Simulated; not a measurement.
# Co2P2F7, r2SCAN: a self-consistent calculation at fixed positions

Program: an electronic-structure code (development build), plane waves with its own PAW datasets. The cell is a known structure type with other elements put in, at an estimated volume. It was generated, and needn't be a real material.

## Input

Lengths are in Å, energies in eV and positions fractional. Keys for the starting density, mixing and convergence are left out.

```yaml
crystal:
  lattice:
    - [-4.807182, 0.0, 0.0]
    - [-0.768969, -4.529845, 3.44299]
    - [-0.768969, 4.529845, 3.44299]
  atoms:
    - { symbol: Co, position: [0.5, 0.3074, 0.6926] }
    - { symbol: Co, position: [0.5, 0.6926, 0.3074] }
    - { symbol: P, position: [0.088, 0.213, 0.213] }
    - { symbol: P, position: [0.912, 0.787, 0.787] }
    - { symbol: F, position: [0.786, 0.369, 0.369] }
    - { symbol: F, position: [0.214, 0.631, 0.631] }
    - { symbol: F, position: [0.272, 0.077, 0.373] }
    - { symbol: F, position: [0.728, 0.627, 0.923] }
    - { symbol: F, position: [0.728, 0.923, 0.627] }
    - { symbol: F, position: [0.272, 0.373, 0.077] }
    - { symbol: F, position: [0.0, 0.0, 0.0] }
kpoints:
  mp_grid: { grid: [4, 4, 4], shift: [0.5, 0.5, 0.5] }
magnetization:
  spin_polarized: false
scf:
  occupations: { method: fermi_dirac }
  lower_state_search: "off"
hamiltonian:
  pseudopotentials: { kind: paw }
  xc: r2scan
basis:
  ecutwfc: 500
```

## Result

- Free energy: -17430.7484 eV per cell, -1584.6135 eV per atom (its zero depends on the PAW datasets)
- Energy extrapolated to zero smearing: -17430.5317 eV per cell
- Valence electrons: 93
- k-points at the start of the run: 20
- Spin: not polarised

Electrons near each atom are the smooth valence density's integral over a sphere (radii in Å: Co 1.39, P 1.39, F 0.96). The spheres may overlap, only waves up to 11 Å⁻¹ are summed, and the values aren't ionic charges.

| Atom | Electrons |
|---|---|
| Co 1 | 16.12 |
| Co 2 | 16.12 |
| P 3 | 8.31 |
| P 4 | 8.31 |
| F 5 | 6.82 |
| F 6 | 6.82 |
| F 7 | 6.82 |
| F 8 | 6.82 |
| F 9 | 6.82 |
| F 10 | 6.82 |
| F 11 | 6.98 |

Long-wave Fourier components of the smooth valence density, as its integral over the cell times exp(-iG·r), in electrons:

| h k l | d, Å | Re | Im |
|---|---|---|---|
| 0 0 1 | 5.482 | -9.29 | 0.00 |
| 0 1 0 | 5.482 | -9.29 | 0.00 |
| 1 0 0 | 4.692 | -19.0 | 0.00 |
| 0 1 -1 | 4.530 | -4.97 | 0.00 |
| 1 0 1 | 3.916 | 6.67 | 0.00 |
| 1 1 0 | 3.916 | 6.67 | 0.00 |
| 0 1 1 | 3.443 | 6.44 | 0.00 |
| 1 0 -1 | 3.293 | 20.7 | 0.00 |
| 1 -1 0 | 3.293 | 20.7 | 0.00 |
| 1 1 -1 | 3.259 | 31.8 | 0.00 |
| 1 -1 1 | 3.259 | 31.8 | 0.00 |
| 1 1 1 | 3.119 | -38.3 | 0.00 |
| 0 1 -2 | 2.766 | 17.2 | 0.00 |
| 0 2 -1 | 2.766 | 17.2 | 0.00 |

This state isn't known to be the ground state.
